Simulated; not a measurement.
# Pr2Se2Lu4, PBE: a self-consistent calculation at fixed positions

Program: an electronic-structure code (development build), plane waves with its own PAW datasets. The cell is a known structure type with other elements put in, at an estimated volume. It was generated, and needn't be a real material.

## Input

Lengths are in Å, energies in eV and positions fractional. Keys for the starting density, mixing and convergence are left out.

```yaml
crystal:
  lattice:
    - [4.09796079, 0.0, 0.0]
    - [2.0489809, -12.0352367, 0.0]
    - [0.0, 0.0, -4.10757608]
  atoms:
    - { symbol: Pr, position: [0.17723, 0.64554, 0.75] }
    - { symbol: Pr, position: [0.82277, 0.35446, 0.25] }
    - { symbol: Se, position: [0.29641, 0.40718, 0.75] }
    - { symbol: Se, position: [0.70359, 0.59282, 0.25] }
    - { symbol: Lu, position: [0.92758, 0.14484, 0.75] }
    - { symbol: Lu, position: [0.07242, 0.85516, 0.25] }
    - { symbol: Lu, position: [0.57262, 0.85476, 0.75] }
    - { symbol: Lu, position: [0.42738, 0.14524, 0.25] }
kpoints:
  mp_grid: { grid: [5, 2, 5], shift: [0.5, 0.5, 0.0] }
magnetization:
  spin_polarized: true
scf:
  occupations: { method: fermi_dirac, width: 0.0642 }
hamiltonian:
  pseudopotentials: { kind: paw }
  xc: pbe
basis:
  ecutwfc: 420
```

## Result

- Free energy: -83738.1616 eV per cell, -10467.2702 eV per atom (its zero depends on the PAW datasets)
- Energy extrapolated to zero smearing: -83738.0496 eV per cell
- Valence electrons: 158
- k-points at the start of the run: 25 (the crystal's symmetry wasn't imposed)
- Spin: collinear
- Total spin moment of the cell: about 6.9 μB

Electrons near each atom are the smooth valence density's integral over a sphere (radii in Å: Pr 1.40, Se 1.40, Lu 1.40). The spheres may overlap, only waves up to 11 Å⁻¹ are summed, and the values aren't ionic charges. The spin moments are the program's own, from other spheres that don't overlap.

| Atom | Electrons | Spin moment, μB |
|---|---|---|
| Pr 1 | 10.60 | 2.25 |
| Pr 2 | 10.60 | 2.25 |
| Se 3 | 15.13 | -0.02 |
| Se 4 | 15.13 | -0.02 |
| Lu 5 | 23.09 | 0.18 |
| Lu 6 | 23.09 | 0.18 |
| Lu 7 | 23.10 | 0.18 |
| Lu 8 | 23.10 | 0.18 |

Long-wave Fourier components of the smooth valence density, as its integral over the cell times exp(-iG·r), in electrons:

| h k l | d, Å | Re | Im |
|---|---|---|---|
| 0 1 0 | 12.035 | 18.6 | 0.00 |
| 0 2 0 | 6.018 | -16.2 | 0.00 |
| 1 1 0 | 4.040 | -0.25 | 0.00 |
| 1 0 0 | 4.040 | -0.26 | 0.00 |
| 0 3 0 | 4.012 | -53.8 | 0.00 |
| 0 1 1 | 3.887 | 1.56 | 0.00 |
| 0 1 -1 | 3.887 | -1.57 | 0.00 |
| 1 2 0 | 3.650 | 4.77 | 0.00 |
| 1 -1 0 | 3.650 | 4.77 | 0.00 |
| 0 2 1 | 3.393 | -8.87 | 0.00 |
| 0 2 -1 | 3.393 | 8.87 | 0.00 |
| 1 3 0 | 3.120 | -13.3 | 0.00 |
| 1 -2 0 | 3.120 | -13.3 | 0.00 |
| 0 4 0 | 3.009 | -85.3 | 0.00 |

This state isn't known to be the ground state. An open f shell has many self-consistent states, and a run often ends in a higher one.
